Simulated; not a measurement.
# Y2O4Cu2, BLYP: a self-consistent calculation at fixed positions

Program: an electronic-structure code (development build), plane waves with its own PAW datasets. The cell is strained, with displaced atoms. It was generated, and needn't be a real material.

## Input

Lengths are in Å, energies in eV and positions fractional. Keys for the starting density, mixing and convergence are left out.

```yaml
crystal:
  lattice:
    - [1.757067, 3.02629, -0.006969]
    - [-1.748898, 3.021574, -0.055201]
    - [0.155421, -0.115664, 11.322756]
  atoms:
    - { symbol: "Y", position: [0.00514, 0.960711, 0.007271] }
    - { symbol: "Y", position: [0.960446, 0.003839, 0.490917] }
    - { symbol: O, position: [0.312122, 0.344808, 0.074706] }
    - { symbol: O, position: [0.747499, 0.619816, 0.581174] }
    - { symbol: O, position: [0.288915, 0.379136, 0.425365] }
    - { symbol: O, position: [0.565011, 0.777527, 0.910051] }
    - { symbol: Cu, position: [0.363524, 0.383176, 0.257908] }
    - { symbol: Cu, position: [0.623317, 0.672063, 0.749468] }
kpoints:
  mp_grid: { grid: [6, 6, 2], shift: [0.0, 0.0, 0.5] }
magnetization:
  spin_polarized: false
scf:
  occupations: { method: fermi_dirac }
  lower_state_search: "off"
hamiltonian:
  pseudopotentials: { kind: paw }
  xc: blyp
basis:
  ecutwfc: 420
```

## Result

- Free energy: -23276.1634 eV per cell, -2909.5204 eV per atom (its zero depends on the PAW datasets)
- Energy extrapolated to zero smearing: -23276.1609 eV per cell
- Valence electrons: 84
- k-points at the start of the run: 36
- Spin: not polarised

Electrons near each atom are the smooth valence density's integral over a sphere (radii in Å: Y 1.40, O 0.95, Cu 1.40). The spheres may overlap, only waves up to 11 Å⁻¹ are summed, and the values aren't ionic charges.

| Atom | Electrons |
|---|---|
| Y 1 | 9.37 |
| Y 2 | 9.41 |
| O 3 | 5.79 |
| O 4 | 5.77 |
| O 5 | 5.82 |
| O 6 | 5.79 |
| Cu 7 | 18.46 |
| Cu 8 | 18.74 |

Long-wave Fourier components of the smooth valence density, as the integral over the cell of the density times exp(-iG·r), in electrons:

| h k l | d, Å | Re | Im |
|---|---|---|---|
| 0 0 1 | 11.318 | -1.14 | -0.24 |
| 0 0 2 | 5.659 | -5.73 | 2.09 |
| 0 0 3 | 3.773 | 1.70 | -2.13 |
| 1 0 0 | 3.037 | -16.6 | -1.97 |
| 0 1 0 | 3.028 | -15.6 | 4.97 |
| 1 1 0 | 3.023 | -4.37 | 3.52 |
| 0 1 -1 | 2.951 | 33.9 | -2.49 |
| 1 0 1 | 2.943 | -31.3 | -5.58 |
| 1 1 -1 | 2.936 | -35.0 | 3.82 |
| 1 0 -1 | 2.923 | 24.5 | -0.79 |
| 1 1 1 | 2.906 | 35.6 | -6.04 |
| 0 1 1 | 2.901 | -24.5 | 7.10 |
| 0 0 4 | 2.829 | 30.6 | -2.93 |
| 0 1 -2 | 2.709 | 22.1 | -4.32 |

This state isn't known to be the ground state.
